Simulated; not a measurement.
# HoSi2Pt2, r2SCAN: a self-consistent calculation at fixed positions

Program: an electronic-structure code (development build), plane waves with its own PAW datasets. The cell is disordered. It was generated, and needn't be a real material.

## Input

Lengths are in Å, energies in eV and positions fractional. Keys for the starting density, mixing and convergence are left out.

```yaml
crystal:
  lattice:
    - [4.573723, 0.03331, 0.559695]
    - [0.075046, 4.259392, 0.392448]
    - [0.45365, 0.438753, 4.97522]
  atoms:
    - { symbol: Ho, position: [0.556353, 0.238725, 0.993411] }
    - { symbol: Si, position: [0.987597, 0.179692, 0.3227] }
    - { symbol: Si, position: [0.101426, 0.774834, 0.044815] }
    - { symbol: Pt, position: [0.549573, 0.859884, 0.555235] }
    - { symbol: Pt, position: [0.055364, 0.581198, 0.597094] }
kpoints:
  mp_grid: { grid: [4, 4, 4], shift: [0.0, 0.5, 0.5] }
magnetization:
  spin_polarized: false
scf:
  occupations: { method: fermi_dirac }
  lower_state_search: standard
hamiltonian:
  pseudopotentials: { kind: paw }
  xc: r2scan
basis:
  ecutwfc: 500
```

## Result

- Free energy: -37681.6191 eV per cell, -7536.3238 eV per atom (its zero depends on the PAW datasets)
- Energy extrapolated to zero smearing: -37681.4241 eV per cell
- Valence electrons: 65
- k-points at the start of the run: 32
- Spin: not polarised

Electrons near each atom are the smooth valence density's integral over a sphere (radii in Å: Ho 1.40, Si 1.40, Pt 1.40). The spheres may overlap, only waves up to 11 Å⁻¹ are summed, and the values aren't ionic charges.

| Atom | Electrons |
|---|---|
| Ho 1 | 18.99 |
| Si 2 | 3.61 |
| Si 3 | 3.33 |
| Pt 4 | 17.11 |
| Pt 5 | 17.16 |

Long-wave Fourier components of the smooth valence density, as its integral over the cell times exp(-iG·r), in electrons:

| h k l | d, Å | Re | Im |
|---|---|---|---|
| 0 0 1 | 4.825 | -7.39 | 11.3 |
| 1 0 0 | 4.504 | -11.9 | 4.18 |
| 0 1 0 | 4.208 | -0.81 | 1.22 |
| 1 0 1 | 3.699 | -11.4 | 4.39 |
| 0 1 1 | 3.491 | -4.42 | -30.7 |
| 1 -1 0 | 3.079 | -20.9 | -3.89 |
| 1 1 0 | 3.072 | -11.5 | 15.4 |
| 1 0 -1 | 2.997 | -11.5 | 3.24 |
| 1 1 1 | 2.982 | 14.8 | 5.00 |
| 0 1 -1 | 2.926 | 7.95 | -20.4 |
| 1 -1 1 | 2.611 | 4.25 | -25.7 |
| 1 -1 -1 | 2.580 | 6.62 | -11.8 |
| 0 0 2 | 2.413 | 20.9 | -12.4 |
| 1 0 2 | 2.339 | -15.2 | 1.58 |

This state isn't known to be the ground state.
